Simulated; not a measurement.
# SnCs2F6, HSE06: a self-consistent calculation at fixed positions

Program: an electronic-structure code (development build), plane waves with its own PAW datasets. The cell is a known structure type with other elements put in, at an estimated volume. It was generated, and needn't be a real material.

## Input

Lengths are in Å, energies in eV and positions fractional. Keys for the starting density, mixing and convergence are left out.

```yaml
crystal:
  lattice:
    - [0.0, 4.573167, 4.573167]
    - [4.573167, 0.0, 4.573167]
    - [4.573167, 4.573167, 0.0]
  atoms:
    - { symbol: Sn, position: [0.0, 0.0, 0.0] }
    - { symbol: Cs, position: [0.25, 0.25, 0.25] }
    - { symbol: Cs, position: [0.75, 0.75, 0.75] }
    - { symbol: F, position: [0.8, 0.2, 0.2] }
    - { symbol: F, position: [0.2, 0.8, 0.2] }
    - { symbol: F, position: [0.2, 0.8, 0.8] }
    - { symbol: F, position: [0.8, 0.2, 0.8] }
    - { symbol: F, position: [0.2, 0.2, 0.8] }
    - { symbol: F, position: [0.8, 0.8, 0.2] }
kpoints:
  mp_grid: { grid: [2, 2, 2], shift: [0, 0, 0] }
magnetization:
  spin_polarized: false
scf:
  occupations: { method: fermi_dirac }
hamiltonian:
  pseudopotentials: { kind: paw }
  xc: hse06
basis:
  ecutwfc: 420
```

## Result

The hybrid ran on the mesh above. Its free energy and density were then corrected to a 4×4×4 mesh, by adding the change that a PBE run showed between the two meshes.

- Free energy: -22235.2591 eV per cell, -2470.5843 eV per atom (its zero depends on the PAW datasets)
- Valence electrons: 74
- k-points at the start of the run: 3
- Spin: not polarised

Electrons near each atom are the smooth valence density's integral over a sphere (radii in Å: Sn 1.40, Cs 1.40, F 0.96). The spheres may overlap, only waves up to 11 Å⁻¹ are summed, and the values aren't ionic charges.

| Atom | Electrons |
|---|---|
| Sn 1 | 14.56 |
| Cs 2 | 6.69 |
| Cs 3 | 6.69 |
| F 4 | 6.85 |
| F 5 | 6.85 |
| F 6 | 6.85 |
| F 7 | 6.85 |
| F 8 | 6.85 |
| F 9 | 6.85 |

Long-wave Fourier components of the smooth valence density, as the integral over the cell of the density times exp(-iG·r), in electrons:

| h k l | d, Å | Re | Im |
|---|---|---|---|
| 0 0 1 | 5.281 | 23.3 | 0.00 |
| 0 1 0 | 5.281 | 23.3 | 0.00 |
| 1 0 0 | 5.281 | 23.3 | 0.00 |
| 1 1 1 | 5.281 | 23.3 | 0.00 |
| 0 1 1 | 4.573 | 15.0 | 0.00 |
| 1 0 1 | 4.573 | 15.0 | 0.00 |
| 1 1 0 | 4.573 | 15.0 | 0.00 |
| 0 1 -1 | 3.234 | 8.31 | 0.00 |
| 1 0 -1 | 3.234 | 8.31 | 0.00 |
| 1 1 2 | 3.234 | 8.31 | 0.00 |
| 1 2 1 | 3.234 | 8.31 | 0.00 |
| 1 -1 0 | 3.234 | 8.31 | 0.00 |
| 2 1 1 | 3.234 | 8.31 | 0.00 |
| 0 1 2 | 2.758 | 5.50 | 0.00 |

This state isn't known to be the ground state.
